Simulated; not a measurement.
# Yb2Cu2Si2CaAl2Ge2, a composed functional: a self-consistent calculation at fixed positions

Program: an electronic-structure code (development build), plane waves with its own PAW datasets. The cell is a stack of two films. It was generated, and needn't be a real material.

## Input

Lengths are in Å, energies in eV and positions fractional. Keys for the starting density, mixing and convergence are left out.

```yaml
crystal:
  lattice:
    - [4.105339, 0.0041, -0.016208]
    - [-0.007072, -7.095888, -0.221969]
    - [-0.03222, 0.255807, 8.596367]
  atoms:
    - { symbol: Yb, position: [0.369876, 0.70045, 0.070133] }
    - { symbol: Yb, position: [0.369361, 0.207911, 0.066151] }
    - { symbol: Cu, position: [0.863054, 0.961611, 0.224992] }
    - { symbol: Cu, position: [0.370267, 0.457138, 0.356852] }
    - { symbol: Si, position: [0.852134, 0.477734, 0.223482] }
    - { symbol: Si, position: [0.362752, 0.972167, 0.369831] }
    - { symbol: Ca, position: [0.123263, 0.726642, 0.568362] }
    - { symbol: Al, position: [0.134978, 0.367371, 0.863778] }
    - { symbol: Al, position: [0.596032, 0.111988, 0.722704] }
    - { symbol: Ge, position: [0.127456, 0.987909, 0.855835] }
    - { symbol: Ge, position: [0.612535, 0.474373, 0.716308] }
kpoints:
  mp_grid: { grid: [5, 3, 2], shift: [0.0, 0.5, 0.0] }
magnetization:
  spin_polarized: false
scf:
  occupations: { method: fermi_dirac }
  lower_state_search: "off"
hamiltonian:
  pseudopotentials: { kind: paw }
  xc: { exchange: { rpw86: 0.24, pbe: 0.76 }, correlation: lyp }
basis:
  ecutwfc: 420
```

## Result

- Free energy: -53653.6495 eV per cell, -4877.6045 eV per atom (its zero depends on the PAW datasets)
- Energy extrapolated to zero smearing: -53653.4979 eV per cell
- Valence electrons: 138
- k-points at the start of the run: 16
- Spin: not polarised

Electrons near each atom are the smooth valence density's integral over a sphere (radii in Å: Yb 1.40, Cu 1.40, Si 1.40, Ca 1.40, Al 1.40, Ge 1.40). The spheres may overlap, only waves up to 11 Å⁻¹ are summed, and the values aren't ionic charges.

| Atom | Electrons |
|---|---|
| Yb 1 | 22.07 |
| Yb 2 | 22.37 |
| Cu 3 | 18.52 |
| Cu 4 | 18.52 |
| Si 5 | 3.29 |
| Si 6 | 3.17 |
| Ca 7 | 8.53 |
| Al 8 | 2.40 |
| Al 9 | 2.07 |
| Ge 10 | 13.22 |
| Ge 11 | 13.02 |

Long-wave Fourier components of the smooth valence density, as its integral over the cell times exp(-iG·r), in electrons:

| h k l | d, Å | Re | Im |
|---|---|---|---|
| 0 0 1 | 8.584 | 29.2 | -25.7 |
| 0 1 0 | 7.086 | -1.83 | 3.66 |
| 0 1 -1 | 5.636 | 19.2 | 0.19 |
| 0 1 1 | 5.308 | 20.9 | -8.76 |
| 0 0 2 | 4.292 | -6.27 | -14.9 |
| 1 0 0 | 4.105 | -22.6 | -33.4 |
| 0 1 -2 | 3.775 | -13.4 | 4.68 |
| 1 0 -1 | 3.715 | -4.08 | -25.0 |
| 1 0 1 | 3.692 | -17.3 | -8.97 |
| 0 1 2 | 3.576 | 5.05 | 0.91 |
| 1 -1 0 | 3.556 | 32.3 | -3.97 |
| 1 1 0 | 3.549 | 32.8 | 18.9 |
| 0 2 0 | 3.543 | 14.9 | -0.04 |
| 0 2 -1 | 3.348 | -26.2 | -20.2 |

This state isn't known to be the ground state.
